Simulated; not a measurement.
# Ni4Si2O8, PBE +U: a self-consistent calculation at fixed positions

Program: an electronic-structure code (development build), plane waves with its own PAW datasets. The cell is strained, with displaced atoms. It was generated, and needn't be a real material.

## Input

Lengths are in Å, energies in eV and positions fractional. Keys for the starting density, mixing and convergence are left out.

```yaml
crystal:
  lattice:
    - [0.022083, 3.946031, 3.928822]
    - [4.11579, -0.064679, 4.015584]
    - [4.106192, 4.023195, -0.055081]
  atoms:
    - { symbol: Ni, position: [0.504886, 0.499789, 0.498051] }
    - { symbol: Ni, position: [0.006115, 0.496438, 0.489788] }
    - { symbol: Ni, position: [0.489565, 0.500656, 0.000989] }
    - { symbol: Ni, position: [0.494464, 0.005701, 0.494191] }
    - { symbol: Si, position: [0.124165, 0.132083, 0.122826] }
    - { symbol: Si, position: [0.876736, 0.873346, 0.881674] }
    - { symbol: O, position: [0.243277, 0.249706, 0.235438] }
    - { symbol: O, position: [0.21877, 0.769034, 0.760997] }
    - { symbol: O, position: [0.238374, 0.249116, 0.770061] }
    - { symbol: O, position: [0.769719, 0.226803, 0.745768] }
    - { symbol: O, position: [0.770034, 0.246575, 0.239479] }
    - { symbol: O, position: [0.76849, 0.740095, 0.753245] }
    - { symbol: O, position: [0.238103, 0.774895, 0.243886] }
    - { symbol: O, position: [0.757767, 0.748691, 0.234664] }
kpoints:
  mp_grid: { grid: [4, 4, 4], shift: [0.0, 0.0, 0.0] }
magnetization:
  spin_polarized: true
scf:
  occupations: { method: fermi_dirac }
hamiltonian:
  pseudopotentials: { kind: paw }
  xc: pbe
  hubbard:
    projectors: all-electron-ortho-atomic
    sites: [{ species: Ni, l: d, u_eff: 1.01 }]
basis:
  ecutwfc: 420
```

## Result

- Free energy: -29169.8943 eV per cell, -2083.5639 eV per atom (its zero depends on the PAW datasets)
- Energy extrapolated to zero smearing: -29169.8940 eV per cell
- Valence electrons: 128
- k-points at the start of the run: 36
- Spin: collinear
- Total spin moment of the cell: about -8.0 μB

Electrons near each atom are the smooth valence density's integral over a sphere (radii in Å: Ni 1.38, Si 1.40, O 0.95). The spheres may overlap, only waves up to 11 Å⁻¹ are summed, and the values aren't ionic charges. The spin moments are the program's own, from other spheres that don't overlap.

| Atom | Electrons | Spin moment, μB |
|---|---|---|
| Ni 1 | 17.61 | -1.58 |
| Ni 2 | 17.77 | -1.58 |
| Ni 3 | 17.64 | -1.58 |
| Ni 4 | 17.56 | -1.59 |
| Si 5 | 6.89 | -0.01 |
| Si 6 | 6.80 | -0.01 |
| O 7 | 5.89 | -0.14 |
| O 8 | 5.90 | -0.13 |
| O 9 | 5.83 | -0.15 |
| O 10 | 5.83 | -0.15 |
| O 11 | 5.86 | -0.15 |
| O 12 | 5.79 | -0.17 |
| O 13 | 5.81 | -0.16 |
| O 14 | 5.85 | -0.15 |

Long-wave Fourier components of the smooth valence density, as its integral over the cell times exp(-iG·r), in electrons:

| h k l | d, Å | Re | Im |
|---|---|---|---|
| 0 1 0 | 4.726 | -26.4 | -0.97 |
| 0 0 1 | 4.711 | -25.6 | -1.87 |
| 1 1 1 | 4.623 | 25.8 | 2.45 |
| 1 0 0 | 4.590 | -23.9 | -1.68 |
| 0 1 1 | 4.100 | -0.12 | 1.68 |
| 1 0 1 | 4.015 | 0.19 | -0.24 |
| 1 1 0 | 3.998 | -0.10 | 0.14 |
| 0 1 -1 | 2.884 | 1.72 | -0.10 |
| 1 2 1 | 2.874 | -1.68 | -0.74 |
| 1 1 2 | 2.873 | -1.67 | -1.46 |
| 1 -1 0 | 2.864 | 1.99 | -0.73 |
| 1 0 -1 | 2.851 | 1.86 | -1.86 |
| 2 1 1 | 2.784 | -1.55 | -2.74 |
| 0 2 1 | 2.473 | -25.2 | -1.00 |

This state isn't known to be the ground state.
